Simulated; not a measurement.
# Ag8Sb4, LDA: a self-consistent calculation at fixed positions

Program: an electronic-structure code (development build), plane waves with its own PAW datasets. The cell is a known structure type with other elements put in, then strained and with its atoms displaced. It was generated, and needn't be a real material.

## Input

Lengths are in Å, energies in eV and positions fractional. Keys for the starting density, mixing and convergence are left out.

```yaml
crystal:
  lattice:
    - [6.950934, 0.02798, -0.006235]
    - [0.020431, 5.071921, -0.002733]
    - [-0.008484, -0.005093, 9.501344]
  atoms:
    - { symbol: Ag, position: [0.142963, 0.29434, 0.049715] }
    - { symbol: Ag, position: [0.334267, 0.757511, 0.589815] }
    - { symbol: Ag, position: [0.639896, 0.223218, 0.455013] }
    - { symbol: Ag, position: [0.866437, 0.703624, 0.928102] }
    - { symbol: Ag, position: [0.994453, 0.256182, 0.682673] }
    - { symbol: Ag, position: [0.471471, 0.705042, 0.208752] }
    - { symbol: Ag, position: [0.527919, 0.20395, 0.818748] }
    - { symbol: Ag, position: [0.004887, 0.792576, 0.294233] }
    - { symbol: Sb, position: [0.206277, 0.263944, 0.398511] }
    - { symbol: Sb, position: [0.31282, 0.730869, 0.906289] }
    - { symbol: Sb, position: [0.731217, 0.272336, 0.119382] }
    - { symbol: Sb, position: [0.787565, 0.78826, 0.6256] }
kpoints:
  mp_grid: { grid: [3, 4, 2], shift: [0.0, 0.0, 0.5] }
magnetization:
  spin_polarized: false
scf:
  occupations: { method: fermi_dirac }
  lower_state_search: "off"
hamiltonian:
  pseudopotentials: { kind: paw }
  xc: lda
basis:
  ecutwfc: 420
```

## Result

- Free energy: -85000.7834 eV per cell, -7083.3986 eV per atom (its zero depends on the PAW datasets)
- Energy extrapolated to zero smearing: -85000.6935 eV per cell
- Valence electrons: 212
- k-points at the start of the run: 12
- Spin: not polarised

Electrons near each atom are the smooth valence density's integral over a sphere (radii in Å: Ag 1.40, Sb 1.40). The spheres may overlap, only waves up to 11 Å⁻¹ are summed, and the values aren't ionic charges.

| Atom | Electrons |
|---|---|
| Ag 1 | 17.87 |
| Ag 2 | 17.82 |
| Ag 3 | 17.84 |
| Ag 4 | 17.86 |
| Ag 5 | 17.86 |
| Ag 6 | 17.82 |
| Ag 7 | 17.82 |
| Ag 8 | 17.81 |
| Sb 9 | 12.89 |
| Sb 10 | 12.92 |
| Sb 11 | 12.89 |
| Sb 12 | 12.93 |

Long-wave Fourier components of the smooth valence density, as its integral over the cell times exp(-iG·r), in electrons:

| h k l | d, Å | Re | Im |
|---|---|---|---|
| 0 0 1 | 9.501 | 1.43 | 4.86 |
| 1 0 0 | 6.951 | 3.15 | -1.21 |
| 1 0 -1 | 5.615 | 10.5 | 0.90 |
| 1 0 1 | 5.605 | -0.73 | -1.83 |
| 0 1 0 | 5.072 | -3.20 | -0.64 |
| 0 0 2 | 4.751 | 3.46 | -3.34 |
| 0 1 -1 | 4.476 | -19.1 | -2.50 |
| 0 1 1 | 4.472 | -10.6 | 8.75 |
| 1 1 0 | 4.113 | 5.29 | 4.45 |
| 1 -1 0 | 4.081 | -11.5 | 7.26 |
| 1 0 -2 | 3.925 | -2.89 | 1.45 |
| 1 0 2 | 3.919 | 5.53 | -9.13 |
| 1 1 -1 | 3.777 | -14.0 | 8.56 |
| 1 1 1 | 3.772 | -12.7 | -14.7 |

This state isn't known to be the ground state.
